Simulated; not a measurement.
# NaYS2, r2SCAN: a self-consistent calculation at fixed positions

Program: an electronic-structure code (development build), plane waves with its own PAW datasets. The cell is a known structure type with other elements put in, at an estimated volume. It was generated, and needn't be a real material.

## Input

Lengths are in Å, energies in eV and positions fractional. Keys for the starting density, mixing and convergence are left out.

```yaml
crystal:
  lattice:
    - [1.92395, 3.332378, 0.0]
    - [-1.92395, 3.332378, 0.0]
    - [0.0, -2.221582, 6.777265]
  atoms:
    - { symbol: Na, position: [0.0, 0.0, 0.0] }
    - { symbol: "Y", position: [0.5, 0.5, 0.5] }
    - { symbol: S, position: [0.23958, 0.23958, 0.71874] }
    - { symbol: S, position: [0.76042, 0.76042, 0.28126] }
kpoints:
  mp_grid: { grid: [6, 6, 3], shift: [0.5, 0.5, 0.5] }
magnetization:
  spin_polarized: false
scf:
  occupations: { method: methfessel_paxton, width: 0.2032 }
  lower_state_search: "off"
hamiltonian:
  pseudopotentials: { kind: paw }
  xc: r2scan
basis:
  ecutwfc: 500
```

## Result

- Free energy: -7168.4301 eV per cell, -1792.1075 eV per atom (its zero depends on the PAW datasets)
- Energy extrapolated to zero smearing: -7168.4301 eV per cell
- Valence electrons: 32
- k-points at the start of the run: 33
- Spin: not polarised

Electrons near each atom are the smooth valence density's integral over a sphere (radii in Å: Na 1.40, Y 1.40, S 1.32). The spheres may overlap, only waves up to 11 Å⁻¹ are summed, and the values aren't ionic charges.

| Atom | Electrons |
|---|---|
| Na 1 | 8.24 |
| Y 2 | 8.93 |
| S 3 | 5.49 |
| S 4 | 5.49 |

Long-wave Fourier components of the smooth valence density, as its integral over the cell times exp(-iG·r), in electrons:

| h k l | d, Å | Re | Im |
|---|---|---|---|
| 0 0 1 | 6.777 | -2.92 | 0.00 |
| 0 0 2 | 3.389 | 6.87 | 0.00 |
| 0 1 0 | 3.288 | 1.57 | 0.00 |
| 1 1 -1 | 3.288 | 1.57 | 0.00 |
| 1 0 0 | 3.288 | 1.57 | 0.00 |
| 0 1 -1 | 3.167 | 6.47 | 0.00 |
| 1 1 0 | 3.167 | 6.47 | 0.00 |
| 1 0 -1 | 3.167 | 6.47 | 0.00 |
| 0 1 1 | 2.787 | 15.8 | 0.00 |
| 1 1 -2 | 2.787 | 15.8 | 0.00 |
| 1 0 1 | 2.787 | 15.8 | 0.00 |
| 1 1 1 | 2.578 | 3.20 | 0.00 |
| 0 1 -2 | 2.578 | 3.20 | 0.00 |
| 1 0 -2 | 2.578 | 3.20 | 0.00 |

This state isn't known to be the ground state.
